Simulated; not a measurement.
# SnMnPd2, PBE: a self-consistent calculation at fixed positions

Program: an electronic-structure code (development build), plane waves with its own PAW datasets. The cell matches entry 1539374 of the Crystallography Open Database, at 0.976 times its volume per atom.

## Input

Lengths are in Å, energies in eV and positions fractional. Keys for the starting density, mixing and convergence are left out.

```yaml
crystal:
  lattice:
    - [0.0, 3.164826, 3.164826]
    - [3.164826, 0.0, 3.164826]
    - [3.164826, 3.164826, 0.0]
  atoms:
    - { symbol: Sn, position: [0.5, 0.5, 0.5] }
    - { symbol: Mn, position: [0.0, 0.0, 0.0] }
    - { symbol: Pd, position: [0.25, 0.25, 0.25] }
    - { symbol: Pd, position: [0.75, 0.75, 0.75] }
kpoints:
  mp_grid: { grid: [5, 5, 5], shift: [0.0, 0.0, 0.0] }
magnetization:
  spin_polarized: false
scf:
  occupations: { method: fermi_dirac }
  lower_state_search: "off"
hamiltonian:
  pseudopotentials: { kind: paw }
  xc: pbe
basis:
  ecutwfc: 420
```

## Result

- Free energy: -23868.4845 eV per cell, -5967.1211 eV per atom (its zero depends on the PAW datasets)
- Energy extrapolated to zero smearing: -23868.3344 eV per cell
- Valence electrons: 65
- k-points at the start of the run: 10
- Spin: not polarised

Electrons near each atom are the smooth valence density's integral over a sphere (radii in Å: Sn 1.40, Mn 1.40, Pd 1.40). The spheres may overlap, only waves up to 11 Å⁻¹ are summed, and the values aren't ionic charges.

| Atom | Electrons |
|---|---|
| Sn 1 | 12.41 |
| Mn 2 | 14.31 |
| Pd 3 | 17.41 |
| Pd 4 | 17.41 |

Long-wave Fourier components of the smooth valence density, as its integral over the cell times exp(-iG·r), in electrons:

| h k l | d, Å | Re | Im |
|---|---|---|---|
| 0 0 1 | 3.654 | 2.11 | 0.00 |
| 0 1 0 | 3.654 | 2.11 | 0.00 |
| 1 0 0 | 3.654 | 2.11 | 0.00 |
| 1 1 1 | 3.654 | 2.11 | 0.00 |
| 0 1 1 | 3.165 | -5.06 | 0.00 |
| 1 0 1 | 3.165 | -5.06 | 0.00 |
| 1 1 0 | 3.165 | -5.06 | 0.00 |
| 0 1 -1 | 2.238 | 31.6 | 0.00 |
| 1 0 -1 | 2.238 | 31.6 | 0.00 |
| 1 1 2 | 2.238 | 31.6 | 0.00 |
| 1 2 1 | 2.238 | 31.6 | 0.00 |
| 1 -1 0 | 2.238 | 31.6 | 0.00 |
| 2 1 1 | 2.238 | 31.6 | 0.00 |
| 0 1 2 | 1.909 | 2.25 | 0.00 |

This state isn't known to be the ground state.
